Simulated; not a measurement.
# Li7As8, r2SCAN: a self-consistent calculation at fixed positions

Program: an electronic-structure code (development build), plane waves with its own PAW datasets. The cell is a crystal's, with a point defect. It was generated, and needn't be a real material.

## Input

Lengths are in Å, energies in eV and positions fractional. Keys for the starting density, mixing and convergence are left out.

```yaml
crystal:
  lattice:
    - [5.839428, -0.008833, 0.007884]
    - [-0.007994, 5.347102, -0.016529]
    - [0.886188, -0.031286, 9.547605]
  atoms:
    - { symbol: Li, position: [0.901413, 0.408381, 0.350068] }
    - { symbol: Li, position: [0.612749, 0.930613, 0.171202] }
    - { symbol: Li, position: [0.044148, 0.562573, 0.67792] }
    - { symbol: Li, position: [0.442757, 0.092976, 0.808707] }
    - { symbol: Li, position: [0.303925, 0.248997, 0.468235] }
    - { symbol: Li, position: [0.830178, 0.323274, 0.940807] }
    - { symbol: Li, position: [0.6899, 0.816058, 0.550447] }
    - { symbol: As, position: [0.995243, 0.954025, 0.31127] }
    - { symbol: As, position: [0.533466, 0.412674, 0.164132] }
    - { symbol: As, position: [0.021382, 0.053852, 0.698227] }
    - { symbol: As, position: [0.444856, 0.545224, 0.810248] }
    - { symbol: As, position: [0.202366, 0.185051, 0.118369] }
    - { symbol: As, position: [0.304694, 0.683535, 0.365123] }
    - { symbol: As, position: [0.828326, 0.855603, 0.910812] }
    - { symbol: As, position: [0.711549, 0.352079, 0.601951] }
kpoints:
  mp_grid: { grid: [3, 4, 2], shift: [0.5, 0.5, 0.0] }
magnetization:
  spin_polarized: false
scf:
  occupations: { method: fermi_dirac }
  lower_state_search: "off"
hamiltonian:
  pseudopotentials: { kind: paw }
  xc: r2scan
basis:
  ecutwfc: 500
```

## Result

- Free energy: -40358.0619 eV per cell, -2690.5375 eV per atom (its zero depends on the PAW datasets)
- Energy extrapolated to zero smearing: -40357.9929 eV per cell
- Valence electrons: 141
- k-points at the start of the run: 12
- Spin: not polarised

Electrons near each atom are the smooth valence density's integral over a sphere (radii in Å: Li 1.40, As 1.40). The spheres may overlap, only waves up to 11 Å⁻¹ are summed, and the values aren't ionic charges.

| Atom | Electrons |
|---|---|
| Li 1 | 2.70 |
| Li 2 | 2.66 |
| Li 3 | 2.78 |
| Li 4 | 2.69 |
| Li 5 | 2.57 |
| Li 6 | 2.66 |
| Li 7 | 2.58 |
| As 8 | 14.14 |
| As 9 | 14.06 |
| As 10 | 14.05 |
| As 11 | 13.86 |
| As 12 | 14.05 |
| As 13 | 14.04 |
| As 14 | 13.92 |
| As 15 | 14.08 |

Long-wave Fourier components of the smooth valence density, as its integral over the cell times exp(-iG·r), in electrons:

| h k l | d, Å | Re | Im |
|---|---|---|---|
| 0 0 1 | 9.546 | 1.14 | -1.22 |
| 1 0 0 | 5.814 | 3.16 | -0.07 |
| 0 1 0 | 5.347 | 1.08 | -7.00 |
| 1 0 1 | 5.186 | -28.4 | 2.72 |
| 0 0 2 | 4.773 | -24.9 | -0.99 |
| 1 0 -1 | 4.771 | 12.6 | -1.42 |
| 0 1 -1 | 4.678 | 3.44 | -0.61 |
| 0 1 1 | 4.653 | 3.03 | -5.36 |
| 1 -1 0 | 3.940 | 42.8 | -1.30 |
| 1 1 0 | 3.931 | 43.6 | 1.88 |
| 1 0 2 | 3.871 | 4.02 | 16.4 |
| 1 -1 1 | 3.733 | 19.4 | 1.98 |
| 1 1 1 | 3.712 | -17.7 | 8.88 |
| 0 1 -2 | 3.572 | 39.8 | -5.39 |

This state isn't known to be the ground state.
